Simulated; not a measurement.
# BeCo, r2SCAN0: a self-consistent calculation at fixed positions

Program: an electronic-structure code (development build), plane waves with its own PAW datasets. The cell matches entry 9008806 of the Crystallography Open Database, at 1.020 times its volume per atom.

## Input

Lengths are in Å, energies in eV and positions fractional. Keys for the starting density, mixing and convergence are left out.

```yaml
crystal:
  lattice:
    - [2.623538, 0.0, 0.0]
    - [0.0, 2.623538, 0.0]
    - [0.0, 0.0, 2.623538]
  atoms:
    - { symbol: Be, position: [0.0, 0.0, 0.0] }
    - { symbol: Co, position: [0.5, 0.5, 0.5], spin: 3.0 }
kpoints:
  mp_grid: { grid: [7, 7, 7], shift: [0, 0, 0] }
magnetization:
  spin_polarized: true
scf:
  occupations: { method: fermi_dirac, width: 0.0868 }
hamiltonian:
  pseudopotentials: { kind: paw }
  xc: r2scan0
basis:
  ecutwfc: 500
```

## Result

- Free energy: -5222.3249 eV per cell, -2611.1625 eV per atom (its zero depends on the PAW datasets)
- Energy extrapolated to zero smearing: -5222.3234 eV per cell
- Valence electrons: 19
- k-points at the start of the run: 20
- Spin: collinear
- Total spin moment of the cell: about 1.2 μB

Electrons near each atom are the smooth valence density's integral over a sphere (radii in Å: Be 1.31, Co 1.39). The spheres may overlap, only waves up to 11 Å⁻¹ are summed, and the values aren't ionic charges. The spin moments are the program's own, from other spheres that don't overlap.

| Atom | Electrons | Spin moment, μB |
|---|---|---|
| Be 1 | 2.45 | -0.11 |
| Co 2 | 17.22 | 1.43 |

Long-wave Fourier components of the smooth valence density, as its integral over the cell times exp(-iG·r), in electrons:

| h k l | d, Å | Re | Im |
|---|---|---|---|
| 0 0 1 | 2.623 | -11.3 | 0.00 |
| 0 1 0 | 2.623 | -11.3 | 0.00 |
| 1 0 0 | 2.623 | -11.3 | 0.00 |
| 0 1 1 | 1.855 | 8.91 | 0.00 |
| 0 1 -1 | 1.855 | 8.91 | 0.00 |
| 1 0 1 | 1.855 | 8.90 | 0.00 |
| 1 0 -1 | 1.855 | 8.90 | 0.00 |
| 1 1 0 | 1.855 | 8.94 | 0.00 |
| 1 -1 0 | 1.855 | 8.94 | 0.00 |
| 1 1 1 | 1.515 | -7.28 | 0.00 |
| 1 1 -1 | 1.515 | -7.28 | 0.00 |
| 1 -1 1 | 1.515 | -7.28 | 0.00 |
| 1 -1 -1 | 1.515 | -7.28 | 0.00 |
| 0 0 2 | 1.312 | 5.70 | 0.00 |

This state isn't known to be the ground state.
